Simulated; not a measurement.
# SmNi2Si2, PBE: a self-consistent calculation at fixed positions

Program: an electronic-structure code (development build), plane waves with its own PAW datasets. The cell is strained, with displaced atoms. It was generated, and needn't be a real material.

## Input

Lengths are in Å, energies in eV and positions fractional. Keys for the starting density, mixing and convergence are left out.

```yaml
crystal:
  lattice:
    - [-0.000103, 4.033662, 0.000465]
    - [4.044907, -0.000103, 0.008747]
    - [2.011923, 2.016223, -4.829568]
  atoms:
    - { symbol: Sm, position: [0.040115, 0.051915, 0.958059] }
    - { symbol: Ni, position: [0.653783, 0.258627, 0.499197] }
    - { symbol: Ni, position: [0.306027, 0.730474, 0.489575] }
    - { symbol: Si, position: [0.394583, 0.385187, 0.230653] }
    - { symbol: Si, position: [0.609998, 0.50907, 0.799373] }
kpoints:
  mp_grid: { grid: [5, 5, 4], shift: [0.5, 0.5, 0.5] }
magnetization:
  spin_polarized: false
scf:
  occupations: { method: fermi_dirac }
  lower_state_search: "off"
hamiltonian:
  pseudopotentials: { kind: paw }
  xc: pbe
basis:
  ecutwfc: 420
```

## Result

- Free energy: -21192.8287 eV per cell, -4238.5657 eV per atom (its zero depends on the PAW datasets)
- Energy extrapolated to zero smearing: -21192.4413 eV per cell
- Valence electrons: 60
- k-points at the start of the run: 50
- Spin: not polarised

Electrons near each atom are the smooth valence density's integral over a sphere (radii in Å: Sm 1.40, Ni 1.38, Si 1.40). The spheres may overlap, only waves up to 11 Å⁻¹ are summed, and the values aren't ionic charges.

| Atom | Electrons |
|---|---|
| Sm 1 | 13.88 |
| Ni 2 | 18.03 |
| Ni 3 | 17.81 |
| Si 4 | 4.04 |
| Si 5 | 3.91 |

Long-wave Fourier components of the smooth valence density, as its integral over the cell times exp(-iG·r), in electrons:

| h k l | d, Å | Re | Im |
|---|---|---|---|
| 0 0 1 | 4.834 | -19.1 | 1.97 |
| 0 1 0 | 3.737 | 4.06 | -4.60 |
| 0 1 1 | 3.726 | 12.0 | -0.95 |
| 1 0 0 | 3.723 | -6.38 | -4.30 |
| 1 0 1 | 3.722 | 20.4 | 2.51 |
| 1 -1 0 | 2.856 | -12.4 | -2.14 |
| 1 1 1 | 2.856 | -14.9 | -7.01 |
| 0 1 -1 | 2.526 | 7.45 | -3.92 |
| 1 0 -1 | 2.518 | 18.6 | -2.37 |
| 1 0 2 | 2.518 | -2.60 | -0.15 |
| 0 1 2 | 2.515 | 4.00 | 1.13 |
| 1 1 0 | 2.462 | 28.5 | 0.08 |
| 1 -1 1 | 2.462 | 27.7 | 4.73 |
| 1 -1 -1 | 2.456 | 26.7 | -0.09 |

This state isn't known to be the ground state.
